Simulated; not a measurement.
# In2CaZn2, a composed functional: a self-consistent calculation at fixed positions

Program: an electronic-structure code (development build), plane waves with its own PAW datasets. The cell is a known structure type with other elements put in, at an estimated volume. It was generated, and needn't be a real material.

## Input

Lengths are in Å, energies in eV and positions fractional. Keys for the starting density, mixing and convergence are left out.

```yaml
crystal:
  lattice:
    - [4.249802, 0.0, 0.0]
    - [-2.124901, 3.680439, 0.0]
    - [0.0, 0.0, 7.157884]
  atoms:
    - { symbol: In, position: [0.3333, 0.6667, 0.2583] }
    - { symbol: In, position: [0.6667, 0.3333, 0.7417] }
    - { symbol: Ca, position: [0.0, 0.0, 0.0] }
    - { symbol: Zn, position: [0.3333, 0.6667, 0.6303] }
    - { symbol: Zn, position: [0.6667, 0.3333, 0.3697] }
kpoints:
  mp_grid: { grid: [3, 3, 2], shift: [0, 0, 0] }
magnetization:
  spin_polarized: false
scf:
  occupations: { method: fermi_dirac, width: 0.0978 }
hamiltonian:
  pseudopotentials: { kind: paw }
  xc:
    exchange: hjs_pbesol
    correlation: pbesol
    exx: { coeff: 0.241, omega: 0.171 }
basis:
  ecutwfc: 420
```

## Result

The hybrid ran on the mesh above. Its free energy and density were then corrected to a 5×5×3 mesh, by adding the change that a PBEsol run showed between the two meshes.

- Free energy: -19479.7253 eV per cell, -3895.9451 eV per atom (its zero depends on the PAW datasets)
- Valence electrons: 60
- k-points at the start of the run: 8
- Spin: not polarised

Electrons near each atom are the smooth valence density's integral over a sphere (radii in Å: In 1.40, Ca 1.40, Zn 1.40). The spheres may overlap, only waves up to 11 Å⁻¹ are summed, and the values aren't ionic charges.

| Atom | Electrons |
|---|---|
| In 1 | 11.71 |
| In 2 | 11.71 |
| Ca 3 | 8.48 |
| Zn 4 | 11.38 |
| Zn 5 | 11.38 |

Long-wave Fourier components of the smooth valence density, as its integral over the cell times exp(-iG·r), in electrons:

| h k l | d, Å | Re | Im |
|---|---|---|---|
| 0 0 1 | 7.158 | -7.73 | 0.00 |
| 1 0 0 | 3.680 | -11.7 | 0.00 |
| 0 1 0 | 3.680 | -11.7 | 0.00 |
| 1 -1 0 | 3.680 | -11.7 | 0.00 |
| 0 0 2 | 3.579 | -12.2 | 0.00 |
| 1 0 1 | 3.273 | 9.48 | 0.00 |
| 1 0 -1 | 3.273 | 15.2 | 0.00 |
| 0 1 1 | 3.273 | 15.2 | 0.00 |
| 0 1 -1 | 3.273 | 9.48 | 0.00 |
| 1 -1 1 | 3.273 | 15.2 | 0.00 |
| 1 -1 -1 | 3.273 | 9.50 | 0.00 |
| 1 0 2 | 2.566 | -0.28 | 0.00 |
| 1 0 -2 | 2.566 | 23.9 | 0.00 |
| 0 1 2 | 2.566 | 23.9 | 0.00 |

This state isn't known to be the ground state.
